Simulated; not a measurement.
# Mg2C2Os, a composed functional: a self-consistent calculation at fixed positions

Program: an electronic-structure code (development build), plane waves with its own PAW datasets. The cell is a known structure type with other elements put in, then strained and with its atoms displaced. It was generated, and needn't be a real material.

## Input

Lengths are in Å, energies in eV and positions fractional. Keys for the starting density, mixing and convergence are left out.

```yaml
crystal:
  lattice:
    - [3.443551, 0.015256, -0.009042]
    - [-1.708563, 2.966227, 0.055585]
    - [-0.015575, 0.101567, 5.957694]
  atoms:
    - { symbol: Mg, position: [0.336556, 0.691694, 0.378572] }
    - { symbol: Mg, position: [0.696143, 0.360453, 0.62212] }
    - { symbol: C, position: [0.387212, 0.720061, 0.755808] }
    - { symbol: C, position: [0.672322, 0.291485, 0.284137] }
    - { symbol: Os, position: [0.95879, 0.975694, 0.01883], spin: 2.0 }
kpoints:
  mp_grid: { grid: [6, 6, 3], shift: [0, 0, 0] }
magnetization:
  spin_polarized: true
scf:
  occupations: { method: fermi_dirac, width: 0.0222 }
hamiltonian:
  pseudopotentials: { kind: paw }
  xc: { preset: r2scan0, exx: 0.38 }
basis:
  ecutwfc: 500
```

## Result

- Free energy: -15739.5688 eV per cell, -3147.9138 eV per atom (its zero depends on the PAW datasets)
- Energy extrapolated to zero smearing: -15739.5688 eV per cell
- Valence electrons: 44
- k-points at the start of the run: 56
- Spin: collinear
- Total spin moment of the cell: about 2.0 μB

Electrons near each atom are the smooth valence density's integral over a sphere (radii in Å: Mg 1.40, C 1.06, Os 1.40). The spheres may overlap, only waves up to 11 Å⁻¹ are summed, and the values aren't ionic charges. The spin moments are the program's own, from other spheres that don't overlap.

| Atom | Electrons | Spin moment, μB |
|---|---|---|
| Mg 1 | 10.04 | 0.00 |
| Mg 2 | 9.86 | 0.02 |
| C 3 | 3.67 | 0.35 |
| C 4 | 3.82 | 0.09 |
| Os 5 | 14.32 | 1.13 |

Long-wave Fourier components of the smooth valence density, as its integral over the cell times exp(-iG·r), in electrons:

| h k l | d, Å | Re | Im |
|---|---|---|---|
| 0 0 1 | 5.955 | 0.06 | -1.53 |
| 1 0 0 | 2.991 | -0.41 | 3.55 |
| 0 0 2 | 2.978 | 4.56 | -0.85 |
| 0 1 0 | 2.973 | 0.65 | 2.52 |
| 1 -1 0 | 2.968 | -2.20 | 0.89 |
| 0 1 1 | 2.697 | 16.9 | -1.19 |
| 1 0 1 | 2.687 | 6.98 | 0.52 |
| 1 -1 -1 | 2.680 | 9.10 | 1.49 |
| 1 0 -1 | 2.660 | 16.9 | 1.84 |
| 1 -1 1 | 2.634 | 18.1 | 1.55 |
| 0 1 -1 | 2.624 | 8.36 | 2.96 |
| 0 1 2 | 2.141 | -3.60 | 0.99 |
| 1 -1 -2 | 2.125 | 15.9 | 2.70 |
| 1 0 2 | 2.124 | 17.1 | -1.49 |

This state isn't known to be the ground state.
